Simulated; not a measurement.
# Au4S4, r2SCAN: a self-consistent calculation at fixed positions

Program: an electronic-structure code (development build), plane waves with its own PAW datasets. The cell is a known structure type with other elements put in, at an estimated volume. It was generated, and needn't be a real material.

## Input

Lengths are in Å, energies in eV and positions fractional. Keys for the starting density, mixing and convergence are left out.

```yaml
crystal:
  lattice:
    - [1.827384, 3.16512, 0.0]
    - [-1.827384, 3.16512, 0.0]
    - [0.0, 0.0, 15.801644]
  atoms:
    - { symbol: Au, position: [0.33333, 0.33334, 0.17] }
    - { symbol: Au, position: [0.66666, 0.66667, 0.67] }
    - { symbol: Au, position: [0.33333, 0.33334, 0.33] }
    - { symbol: Au, position: [0.66667, 0.66667, 0.83] }
    - { symbol: S, position: [0.33333, 0.33334, 0.6] }
    - { symbol: S, position: [0.66666, 0.66667, 0.1] }
    - { symbol: S, position: [0.33333, 0.33334, 0.9] }
    - { symbol: S, position: [0.66667, 0.66667, 0.4] }
kpoints:
  mp_grid: { grid: [6, 6, 2], shift: [0.0, 0.0, 0.0] }
magnetization:
  spin_polarized: false
scf:
  occupations: { method: fermi_dirac }
  lower_state_search: "off"
hamiltonian:
  pseudopotentials: { kind: paw }
  xc: r2scan
basis:
  ecutwfc: 500
```

## Result

- Free energy: -56272.9414 eV per cell, -7034.1177 eV per atom (its zero depends on the PAW datasets)
- Energy extrapolated to zero smearing: -56272.8567 eV per cell
- Valence electrons: 100
- k-points at the start of the run: 14
- Spin: not polarised

Electrons near each atom are the smooth valence density's integral over a sphere (radii in Å: Au 1.40, S 1.32). The spheres may overlap, only waves up to 11 Å⁻¹ are summed, and the values aren't ionic charges.

| Atom | Electrons |
|---|---|
| Au 1 | 18.01 |
| Au 2 | 18.01 |
| Au 3 | 18.01 |
| Au 4 | 18.01 |
| S 5 | 5.35 |
| S 6 | 5.35 |
| S 7 | 5.35 |
| S 8 | 5.35 |

Long-wave Fourier components of the smooth valence density, as its integral over the cell times exp(-iG·r), in electrons:

| h k l | d, Å | Re | Im |
|---|---|---|---|
| 0 0 2 | 7.901 | -31.0 | 0.00 |
| 0 0 4 | 3.950 | -35.8 | 0.00 |
| 0 1 0 | 3.165 | -30.0 | 0.00 |
| 1 0 0 | 3.165 | -30.0 | 0.00 |
| 1 1 0 | 3.165 | -30.0 | 0.00 |
| 0 1 1 | 3.103 | -30.9 | 0.00 |
| 0 1 -1 | 3.103 | 30.9 | 0.00 |
| 1 0 1 | 3.103 | -30.9 | 0.00 |
| 1 0 -1 | 3.103 | 30.9 | 0.00 |
| 1 1 1 | 3.103 | 30.9 | 0.00 |
| 1 1 -1 | 3.103 | -30.9 | 0.00 |
| 0 1 2 | 2.938 | 10.8 | 0.00 |
| 0 1 -2 | 2.938 | 10.8 | 0.00 |
| 1 0 2 | 2.938 | 10.8 | 0.00 |

This state isn't known to be the ground state.
